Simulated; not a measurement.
# Ru4Se8Pd, a composed functional: a self-consistent calculation at fixed positions

Program: an electronic-structure code (development build), plane waves with its own PAW datasets. The cell is a crystal's, with a point defect. It was generated, and needn't be a real material.

## Input

Lengths are in Å, energies in eV and positions fractional. Keys for the starting density, mixing and convergence are left out.

```yaml
crystal:
  lattice:
    - [6.167427, 0.012982, 0.005376]
    - [0.012982, 6.007524, 0.009405]
    - [0.005376, 0.009405, 6.174991]
  atoms:
    - { symbol: Ru, position: [0.004137, 0.004381, 0.993533] }
    - { symbol: Ru, position: [0.49719, 0.98608, 0.499911] }
    - { symbol: Ru, position: [0.487129, 0.506211, 0.999828] }
    - { symbol: Ru, position: [0.997908, 0.499396, 0.505214] }
    - { symbol: Se, position: [0.3843, 0.388953, 0.382598] }
    - { symbol: Se, position: [0.125595, 0.605683, 0.886135] }
    - { symbol: Se, position: [0.889996, 0.106973, 0.611792] }
    - { symbol: Se, position: [0.629747, 0.882615, 0.10837] }
    - { symbol: Se, position: [0.615085, 0.605633, 0.630382] }
    - { symbol: Se, position: [0.885191, 0.378867, 0.128084] }
    - { symbol: Se, position: [0.121722, 0.876577, 0.374283] }
    - { symbol: Se, position: [0.373174, 0.119132, 0.879647] }
    - { symbol: Pd, position: [0.303622, 0.836861, 0.099326] }
kpoints:
  mp_grid: { grid: [3, 3, 3], shift: [0.5, 0.5, 0.5] }
magnetization:
  spin_polarized: false
scf:
  occupations: { method: fermi_dirac }
  lower_state_search: "off"
hamiltonian:
  pseudopotentials: { kind: paw }
  xc:
    exchange: { pbe: { weight: 1.0, kappa: 0.777, mu: 0.1238 } }
    correlation: { pbe: { weight: 1.0, beta: 0.0682 } }
basis:
  ecutwfc: 420
```

## Result

- Free energy: -73465.5992 eV per cell, -5651.1999 eV per atom (its zero depends on the PAW datasets)
- Energy extrapolated to zero smearing: -73465.5511 eV per cell
- Valence electrons: 210
- k-points at the start of the run: 14
- Spin: not polarised

Electrons near each atom are the smooth valence density's integral over a sphere (radii in Å: Ru 1.40, Se 1.40, Pd 1.40). The spheres may overlap, only waves up to 11 Å⁻¹ are summed, and the values aren't ionic charges.

| Atom | Electrons |
|---|---|
| Ru 1 | 15.61 |
| Ru 2 | 15.14 |
| Ru 3 | 15.46 |
| Ru 4 | 15.18 |
| Se 5 | 15.05 |
| Se 6 | 15.45 |
| Se 7 | 15.07 |
| Se 8 | 15.76 |
| Se 9 | 15.10 |
| Se 10 | 15.03 |
| Se 11 | 15.77 |
| Se 12 | 15.43 |
| Pd 13 | 19.32 |

Long-wave Fourier components of the smooth valence density, as its integral over the cell times exp(-iG·r), in electrons:

| h k l | d, Å | Re | Im |
|---|---|---|---|
| 0 0 1 | 6.175 | 13.9 | -8.54 |
| 1 0 0 | 6.167 | -4.30 | -18.0 |
| 0 1 0 | 6.008 | 6.88 | 14.5 |
| 1 0 1 | 4.367 | -11.3 | -10.9 |
| 1 0 -1 | 4.360 | 3.10 | -13.5 |
| 0 1 1 | 4.313 | 13.6 | 5.21 |
| 1 1 0 | 4.312 | 10.8 | -11.9 |
| 0 1 -1 | 4.299 | -1.00 | 14.2 |
| 1 -1 0 | 4.294 | -11.4 | 0.77 |
| 1 1 1 | 3.541 | 6.15 | -12.8 |
| 1 1 -1 | 3.530 | 15.6 | -1.05 |
| 1 -1 -1 | 3.527 | -1.08 | -10.0 |
| 1 -1 1 | 3.524 | -4.65 | 10.5 |
| 0 0 2 | 3.087 | 49.4 | -10.8 |

This state isn't known to be the ground state.
